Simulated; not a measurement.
# Ru3Na3O6, PBE +U: a self-consistent calculation at fixed positions

Program: an electronic-structure code (development build), plane waves with its own PAW datasets. The cell is a slab in vacuum. It was generated, and needn't be a real material.

## Input

Lengths are in Å, energies in eV and positions fractional. Keys for the starting density, mixing and convergence are left out.

```yaml
crystal:
  lattice:
    - [2.981087, 0.0, 0.0]
    - [1.492259, 2.588259, 0.0]
    - [0.0, 0.0, 24.52377]
  atoms:
    - { symbol: Ru, position: [0.219678, 0.168342, 0.200295], spin: 2.0 }
    - { symbol: Ru, position: [0.853848, 0.863554, 0.420943], spin: -2.0 }
    - { symbol: Ru, position: [0.53551, 0.513365, 0.642716], spin: 2.0 }
    - { symbol: Na, position: [0.880066, 0.845866, 0.087409], spin: 0.0 }
    - { symbol: Na, position: [0.546742, 0.522172, 0.310505], spin: 0.0 }
    - { symbol: Na, position: [0.181782, 0.202147, 0.534406], spin: 0.0 }
    - { symbol: O, position: [0.224886, 0.195996, 0.023215], spin: 0.0 }
    - { symbol: O, position: [0.865397, 0.878473, 0.243896], spin: 0.0 }
    - { symbol: O, position: [0.53665, 0.49046, 0.463157], spin: 0.0 }
    - { symbol: O, position: [0.515014, 0.519437, 0.152301], spin: 0.0 }
    - { symbol: O, position: [0.188892, 0.196864, 0.374716], spin: 0.0 }
    - { symbol: O, position: [0.869493, 0.847369, 0.596233], spin: 0.0 }
kpoints:
  mp_grid: { grid: [7, 7, 1], shift: [0.5, 0.5, 0.0] }
magnetization:
  spin_polarized: true
scf:
  occupations: { method: methfessel_paxton, width: 0.0385 }
hamiltonian:
  pseudopotentials: { kind: paw }
  xc: pbe
  hubbard:
    projectors: all-electron-ortho-atomic
    sites: [{ species: Ru, l: d, u: 4.37, j: 0.97 }]
basis:
  ecutwfc: 420
```

## Result

- Free energy: -25485.6180 eV per cell, -2123.8015 eV per atom (its zero depends on the PAW datasets)
- Energy extrapolated to zero smearing: -25485.6180 eV per cell
- Valence electrons: 111
- k-points at the start of the run: 25
- Spin: collinear
- Total spin moment of the cell: about 1.6 μB

Electrons near each atom are the smooth valence density's integral over a sphere (radii in Å: Ru 1.40, Na 1.40, O 0.95). The spheres may overlap, only waves up to 11 Å⁻¹ are summed, and the values aren't ionic charges. The spin moments are the program's own, from other spheres that don't overlap.

| Atom | Electrons | Spin moment, μB |
|---|---|---|
| Ru 1 | 15.59 | 0.68 |
| Ru 2 | 15.71 | -0.60 |
| Ru 3 | 15.03 | 0.02 |
| Na 4 | 8.55 | 0.00 |
| Na 5 | 8.55 | 0.00 |
| Na 6 | 8.54 | 0.00 |
| O 7 | 5.22 | 1.32 |
| O 8 | 5.78 | 0.06 |
| O 9 | 5.80 | -0.05 |
| O 10 | 5.72 | 0.06 |
| O 11 | 5.76 | -0.04 |
| O 12 | 5.73 | 0.00 |

Long-wave Fourier components of the smooth valence density, as the integral over the cell of the density times exp(-iG·r), in electrons:

| h k l | d, Å | Re | Im |
|---|---|---|---|
| 0 0 1 | 24.524 | -28.7 | -35.2 |
| 0 0 2 | 12.262 | 3.27 | -21.2 |
| 0 0 3 | 8.175 | 0.57 | 0.29 |
| 0 0 4 | 6.131 | -13.4 | 13.1 |
| 0 0 5 | 4.905 | 20.3 | -18.0 |
| 0 0 6 | 4.087 | -2.30 | -0.48 |
| 0 0 7 | 3.503 | -7.34 | -4.45 |
| 0 0 8 | 3.066 | -7.26 | -7.90 |
| 0 0 9 | 2.725 | 8.22 | 22.9 |
| 0 1 0 | 2.588 | 0.17 | -1.34 |
| 1 1 0 | 2.584 | 0.48 | 1.52 |
| 1 0 0 | 2.583 | -0.74 | 0.37 |
| 0 1 1 | 2.574 | 3.75 | -8.29 |
| 0 1 -1 | 2.574 | 6.91 | 5.83 |

This state isn't known to be the ground state.
